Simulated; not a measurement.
# Co2, a composed functional: a self-consistent calculation at fixed positions

Program: an electronic-structure code (development build), plane waves with its own PAW datasets. The cell is a known structure type with other elements put in, then strained and with its atoms displaced. It was generated, and needn't be a real material.

## Input

Lengths are in Å, energies in eV and positions fractional. Keys for the starting density, mixing and convergence are left out.

```yaml
crystal:
  lattice:
    - [2.549562, -0.034119, 0.01701]
    - [-1.304329, 2.157602, -0.004567]
    - [0.026641, 0.007123, 3.825895]
  atoms:
    - { symbol: Co, position: [0.314899, 0.695639, 0.249042] }
    - { symbol: Co, position: [0.642754, 0.307944, 0.748387] }
kpoints:
  mp_grid: { grid: [8, 8, 5], shift: [0.0, 0.5, 0.5] }
magnetization:
  spin_polarized: false
scf:
  occupations: { method: fermi_dirac, width: 0.1218 }
  lower_state_search: "off"
hamiltonian:
  pseudopotentials: { kind: paw }
  xc: { exchange: { slater: 0.13, rpbe: 0.87 }, correlation: pbe }
basis:
  ecutwfc: 420
```

## Result

- Free energy: -10236.3429 eV per cell, -5118.1714 eV per atom (its zero depends on the PAW datasets)
- Energy extrapolated to zero smearing: -10236.2189 eV per cell
- Valence electrons: 34
- k-points at the start of the run: 160
- Spin: not polarised

Electrons near each atom are the smooth valence density's integral over a sphere (radii in Å: Co 1.39). The spheres may overlap, only waves up to 11 Å⁻¹ are summed, and the values aren't ionic charges.

| Atom | Electrons |
|---|---|
| Co 1 | 17.13 |
| Co 2 | 17.13 |

Long-wave Fourier components of the smooth valence density, as its integral over the cell times exp(-iG·r), in electrons:

| h k l | d, Å | Re | Im |
|---|---|---|---|
| 0 0 1 | 3.826 | -0.06 | 0.00 |
| 1 -1 0 | 2.216 | -12.9 | -1.87 |
| 1 0 0 | 2.164 | -10.4 | -1.39 |
| 0 1 0 | 2.140 | -6.95 | 0.08 |
| 1 -1 1 | 1.926 | 14.2 | 2.18 |
| 0 0 2 | 1.913 | -18.3 | -0.29 |
| 1 -1 -1 | 1.910 | -14.1 | -1.93 |
| 1 0 1 | 1.895 | -15.4 | -2.18 |
| 1 0 -1 | 1.873 | 15.3 | 1.92 |
| 0 1 1 | 1.871 | 16.8 | -0.05 |
| 0 1 -1 | 1.865 | -16.7 | 0.32 |
| 1 -1 2 | 1.455 | 8.35 | 1.35 |
| 1 0 2 | 1.443 | 6.89 | 1.04 |
| 1 -1 -2 | 1.441 | 8.38 | 1.08 |

This state isn't known to be the ground state.
